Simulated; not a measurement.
# Bi2YIN4, PBE with spin-orbit coupling: a self-consistent calculation at fixed positions

Program: an electronic-structure code (development build), plane waves with its own PAW datasets. The cell is a known structure type with other elements put in, then strained and with its atoms displaced. It was generated, and needn't be a real material.

## Input

Lengths are in Å, energies in eV and positions fractional. Keys for the starting density, mixing and convergence are left out.

```yaml
crystal:
  lattice:
    - [3.914033, 0.085519, -0.068661]
    - [0.085519, 3.887917, 0.005381]
    - [-0.168267, 0.013186, 9.563424]
  atoms:
    - { symbol: Bi, position: [0.527824, 0.516944, 0.735422] }
    - { symbol: Bi, position: [0.496582, 0.480683, 0.260953] }
    - { symbol: "Y", position: [0.026882, 0.983069, 0.997519] }
    - { symbol: I, position: [0.997108, 0.993624, 0.501449] }
    - { symbol: "N", position: [0.509986, 0.983947, 0.857304] }
    - { symbol: "N", position: [0.005131, 0.507907, 0.8571] }
    - { symbol: "N", position: [0.492119, 0.989935, 0.147471] }
    - { symbol: "N", position: [0.979465, 0.514762, 0.149636] }
kpoints:
  mp_grid: { grid: [5, 5, 2], shift: [0.0, 0.5, 0.5] }
magnetization:
  noncollinear: true
  spin_orbit: true
scf:
  occupations: { method: fermi_dirac }
hamiltonian:
  pseudopotentials: { kind: paw_fr }
  xc: pbe
basis:
  ecutwfc: 420
```

## Result

- Free energy: -37774.0907 eV per cell, -4721.7613 eV per atom (its zero depends on the PAW datasets)
- Energy extrapolated to zero smearing: -37773.9939 eV per cell
- Valence electrons: 78
- k-points at the start of the run: 25
- Spin: spinor wavefunctions, with every site's spin moment under 0.01 μB

Electrons near each atom are the smooth valence density's integral over a sphere (radii in Å: Bi 1.40, Y 1.40, I 1.40, N 1.02). The spheres may overlap, only waves up to 11 Å⁻¹ are summed, and the values aren't ionic charges.

| Atom | Electrons |
|---|---|
| Bi 1 | 12.90 |
| Bi 2 | 12.93 |
| Y 3 | 9.11 |
| I 4 | 15.10 |
| N 5 | 4.71 |
| N 6 | 4.72 |
| N 7 | 4.72 |
| N 8 | 4.70 |

Long-wave Fourier components of the smooth valence density, as its integral over the cell times exp(-iG·r), in electrons:

| h k l | d, Å | Re | Im |
|---|---|---|---|
| 0 0 1 | 9.559 | 3.58 | 0.07 |
| 0 0 2 | 4.779 | -5.14 | -0.32 |
| 1 0 0 | 3.909 | -0.57 | 1.01 |
| 0 1 0 | 3.885 | -0.53 | 2.29 |
| 1 0 -1 | 3.664 | -2.22 | -1.55 |
| 0 1 1 | 3.604 | -5.74 | 1.14 |
| 0 1 -1 | 3.594 | -1.61 | 0.72 |
| 1 0 1 | 3.575 | -5.44 | -0.80 |
| 0 0 3 | 3.186 | -14.1 | 1.43 |
| 1 0 -2 | 3.080 | 31.0 | -2.41 |
| 0 1 2 | 3.021 | 31.4 | 1.12 |
| 0 1 -2 | 3.009 | 30.7 | 0.55 |
| 1 0 2 | 2.975 | 30.8 | -1.59 |
| 1 1 0 | 2.818 | 15.9 | -1.06 |

This state isn't known to be the ground state.
